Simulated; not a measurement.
# I4Sb4Se8Mn4, r2SCAN: a self-consistent calculation at fixed positions

Program: an electronic-structure code (development build), plane waves with its own PAW datasets. The cell is disordered. It was generated, and needn't be a real material.

## Input

Lengths are in Å, energies in eV and positions fractional. Keys for the starting density, mixing and convergence are left out.

```yaml
crystal:
  lattice:
    - [9.351055, 0.191479, 0.676504]
    - [-0.802393, 7.586182, -1.925898]
    - [0.695523, 1.180852, 7.706331]
  atoms:
    - { symbol: I, position: [0.546726, 0.972332, 0.386609] }
    - { symbol: I, position: [0.325546, 0.790099, 0.720166] }
    - { symbol: I, position: [0.910643, 0.699133, 0.423924] }
    - { symbol: I, position: [0.120173, 0.381801, 0.755949] }
    - { symbol: Sb, position: [0.134563, 0.407349, 0.354389] }
    - { symbol: Sb, position: [0.517453, 0.278145, 0.1435] }
    - { symbol: Sb, position: [0.236562, 0.829226, 0.273733] }
    - { symbol: Sb, position: [0.004875, 0.997925, 0.689235] }
    - { symbol: Se, position: [0.764107, 0.344972, 0.500774] }
    - { symbol: Se, position: [0.036336, 0.588355, 0.07455] }
    - { symbol: Se, position: [0.749141, 0.210109, 0.833072] }
    - { symbol: Se, position: [0.506475, 0.897838, 0.010833] }
    - { symbol: Se, position: [0.522697, 0.423841, 0.784759] }
    - { symbol: Se, position: [0.363741, 0.253774, 0.512651] }
    - { symbol: Se, position: [0.682908, 0.865061, 0.677924] }
    - { symbol: Se, position: [0.785675, 0.824442, 0.129034] }
    - { symbol: Mn, position: [0.899189, 0.200127, 0.145851] }
    - { symbol: Mn, position: [0.84193, 0.590864, 0.802633] }
    - { symbol: Mn, position: [0.546578, 0.583482, 0.439641] }
    - { symbol: Mn, position: [0.225677, 0.122252, 0.008085] }
kpoints:
  mp_grid: { grid: [2, 3, 3], shift: [0.0, 0.0, 0.5] }
magnetization:
  spin_polarized: false
scf:
  occupations: { method: fermi_dirac, width: 0.0873 }
  lower_state_search: "off"
hamiltonian:
  pseudopotentials: { kind: paw }
  xc: r2scan
basis:
  ecutwfc: 500
```

## Result

- Free energy: -115525.2191 eV per cell, -5776.2610 eV per atom (its zero depends on the PAW datasets)
- Energy extrapolated to zero smearing: -115524.9047 eV per cell
- Valence electrons: 316
- k-points at the start of the run: 10
- Spin: not polarised

Electrons near each atom are the smooth valence density's integral over a sphere (radii in Å: I 1.40, Sb 1.40, Se 1.40, Mn 1.40). The spheres may overlap, only waves up to 11 Å⁻¹ are summed, and the values aren't ionic charges.

| Atom | Electrons |
|---|---|
| I 1 | 15.01 |
| I 2 | 15.04 |
| I 3 | 15.02 |
| I 4 | 15.02 |
| Sb 5 | 12.83 |
| Sb 6 | 12.82 |
| Sb 7 | 12.81 |
| Sb 8 | 12.81 |
| Se 9 | 14.79 |
| Se 10 | 14.85 |
| Se 11 | 14.76 |
| Se 12 | 14.73 |
| Se 13 | 14.73 |
| Se 14 | 14.84 |
| Se 15 | 14.82 |
| Se 16 | 14.76 |
| Mn 17 | 13.71 |
| Mn 18 | 13.75 |
| Mn 19 | 13.74 |
| Mn 20 | 13.72 |

Long-wave Fourier components of the smooth valence density, as its integral over the cell times exp(-iG·r), in electrons:

| h k l | d, Å | Re | Im |
|---|---|---|---|
| 1 0 0 | 9.220 | -6.19 | 22.2 |
| 0 1 0 | 7.797 | -2.79 | -2.58 |
| 0 0 1 | 7.692 | -7.69 | 11.2 |
| 1 0 1 | 6.411 | 4.36 | -5.09 |
| 1 -1 0 | 6.217 | -12.9 | -3.20 |
| 0 1 -1 | 5.740 | 11.4 | 3.42 |
| 1 1 0 | 5.721 | -31.8 | 1.80 |
| 1 0 -1 | 5.504 | 23.7 | 1.30 |
| 1 -1 1 | 5.313 | -21.8 | 17.6 |
| 0 1 1 | 5.245 | 26.0 | -14.9 |
| 1 1 1 | 4.656 | 8.35 | 16.6 |
| 2 0 0 | 4.610 | 5.77 | -1.16 |
| 1 1 -1 | 4.527 | -18.8 | -20.2 |
| 1 -1 -1 | 4.467 | -7.88 | -10.1 |

This state isn't known to be the ground state.
